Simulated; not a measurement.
# NCH4F, a composed functional: a self-consistent calculation at fixed positions

Program: an electronic-structure code (development build), plane waves with its own PAW datasets. The system is an isolated atom, molecule or cluster in a periodic box.

## Input

Lengths are in Å, energies in eV and positions fractional. Keys for the starting density, mixing and convergence are left out.

```yaml
crystal:
  lattice:
    - [10.474509, 0.0, 0.0]
    - [0.0, 10.469994, 0.0]
    - [0.0, 0.0, 10.882616]
  atoms:
    - { symbol: "N", position: [0.506135617, 0.518971925, 0.401876728] }
    - { symbol: C, position: [0.502535202, 0.479969227, 0.531572171] }
    - { symbol: H, position: [0.552655987, 0.592366435, 0.40647783] }
    - { symbol: H, position: [0.40745785, 0.547757902, 0.392177855] }
    - { symbol: F, position: [0.459483743, 0.591295262, 0.607822145] }
    - { symbol: H, position: [0.44147189, 0.407633565, 0.542170179] }
    - { symbol: H, position: [0.59254215, 0.455022401, 0.553567212] }
kpoints:
  mp_grid: { grid: [1, 1, 1], shift: [0, 0, 0] }
magnetization:
  spin_polarized: false
scf:
  occupations: { method: fixed }
hamiltonian:
  pseudopotentials: { kind: paw }
  xc:
    exchange: pbe
    correlation: pbe
    exx: [{ coeff: 0.334, omega: 0.513 }, { coeff: 0.048 }]
basis:
  ecutwfc: 420
```

## Result

- Free energy: -1505.8635 eV per cell, -215.1234 eV per atom (its zero depends on the PAW datasets)
- Valence electrons: 20
- k-points at the start of the run: 1
- Spin: not polarised

Electrons near each atom are the smooth valence density's integral over a sphere (radii in Å: N 1.02, C 1.06, H 0.66, F 0.96). The spheres may overlap, only waves up to 11 Å⁻¹ are summed, and the values aren't ionic charges.

| Atom | Electrons |
|---|---|
| N 1 | 5.52 |
| C 2 | 4.81 |
| H 3 | 1.20 |
| H 4 | 0.86 |
| F 5 | 6.76 |
| H 6 | 1.02 |
| H 7 | 1.01 |

Long-wave Fourier components of the smooth valence density, as its integral over the cell times exp(-iG·r), in electrons:

| h k l | d, Å | Re | Im |
|---|---|---|---|
| 0 0 1 | 10.883 | -16.3 | 1.74 |
| 1 0 0 | 10.475 | -18.7 | -1.52 |
| 0 1 0 | 10.470 | -17.8 | 3.89 |
| 1 0 1 | 7.547 | 16.3 | -0.50 |
| 1 0 -1 | 7.547 | 14.3 | 2.73 |
| 0 1 1 | 7.545 | 13.1 | -3.87 |
| 0 1 -1 | 7.545 | 16.0 | -1.71 |
| 1 1 0 | 7.405 | 17.6 | -2.49 |
| 1 -1 0 | 7.405 | 15.8 | 4.88 |
| 1 1 1 | 6.122 | -13.8 | 3.37 |
| 1 1 -1 | 6.122 | -14.9 | 0.21 |
| 1 -1 1 | 6.122 | -15.1 | -3.11 |
| 1 -1 -1 | 6.122 | -10.8 | -3.92 |
| 0 0 2 | 5.441 | 7.62 | -2.87 |

This state isn't known to be the ground state.
